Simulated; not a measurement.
# In2Au4Pr2, r2SCAN: a self-consistent calculation at fixed positions

Program: an electronic-structure code (development build), plane waves with its own PAW datasets. The cell is strained, with displaced atoms. It was generated, and needn't be a real material.

## Input

Lengths are in Å, energies in eV and positions fractional. Keys for the starting density, mixing and convergence are left out.

```yaml
crystal:
  lattice:
    - [-3.483196, 6.963049, 3.481022]
    - [3.482378, -0.001003, 3.482209]
    - [3.482719, 3.481957, -0.001343]
  atoms:
    - { symbol: In, position: [0.008595, 0.95955, 0.018549] }
    - { symbol: In, position: [0.491552, 0.515318, 0.01058] }
    - { symbol: Au, position: [0.111906, 0.350557, 0.268184] }
    - { symbol: Au, position: [0.61994, 0.874743, 0.228923] }
    - { symbol: Au, position: [0.389413, 0.119868, 0.735118] }
    - { symbol: Au, position: [0.878176, 0.620461, 0.721756] }
    - { symbol: Pr, position: [0.25022, 0.771962, 0.477976], spin: 2.0 }
    - { symbol: Pr, position: [0.764261, 0.267034, 0.466843], spin: -2.0 }
kpoints:
  mp_grid: { grid: [3, 4, 5], shift: [0.5, 0.5, 0.5] }
magnetization:
  spin_polarized: true
scf:
  occupations: { method: methfessel_paxton, width: 0.0177 }
hamiltonian:
  pseudopotentials: { kind: paw }
  xc: r2scan
basis:
  ecutwfc: 500
```

## Result

- Free energy: -77780.4565 eV per cell, -9722.5571 eV per atom (its zero depends on the PAW datasets)
- Energy extrapolated to zero smearing: -77780.4564 eV per cell
- Valence electrons: 128
- k-points at the start of the run: 30
- Spin: collinear
- Total spin moment of the cell: about 0.1 μB

Electrons near each atom are the smooth valence density's integral over a sphere (radii in Å: In 1.40, Au 1.40, Pr 1.40). The spheres may overlap, only waves up to 11 Å⁻¹ are summed, and the values aren't ionic charges. The spin moments are the program's own, from other spheres that don't overlap.

| Atom | Electrons | Spin moment, μB |
|---|---|---|
| In 1 | 11.52 | 0.01 |
| In 2 | 11.49 | 0.00 |
| Au 3 | 18.02 | 0.00 |
| Au 4 | 17.94 | 0.01 |
| Au 5 | 17.97 | 0.00 |
| Au 6 | 17.98 | 0.01 |
| Pr 7 | 10.51 | 2.06 |
| Pr 8 | 10.53 | -2.02 |

Long-wave Fourier components of the smooth valence density, as its integral over the cell times exp(-iG·r), in electrons:

| h k l | d, Å | Re | Im |
|---|---|---|---|
| 1 0 0 | 8.041 | 0.76 | 0.28 |
| 0 1 0 | 4.200 | 1.73 | 1.88 |
| 1 0 1 | 4.200 | -3.92 | -1.34 |
| 0 1 1 | 4.200 | 1.08 | 3.20 |
| 0 0 1 | 4.022 | -0.42 | -4.49 |
| 1 -1 0 | 4.022 | 0.70 | -2.59 |
| 2 0 0 | 4.021 | 9.49 | 1.39 |
| 1 1 1 | 4.020 | 2.00 | -0.36 |
| 1 -1 -1 | 3.483 | -22.1 | 5.49 |
| 1 1 0 | 3.483 | -22.3 | -3.86 |
| 2 0 1 | 3.482 | -22.2 | -4.34 |
| 1 0 -1 | 3.196 | -3.77 | 2.13 |
| 2 -1 0 | 3.196 | 0.27 | -3.84 |
| 2 1 1 | 3.195 | 1.29 | 2.79 |

This state isn't known to be the ground state. An open f shell has many self-consistent states, and a run often ends in a higher one.
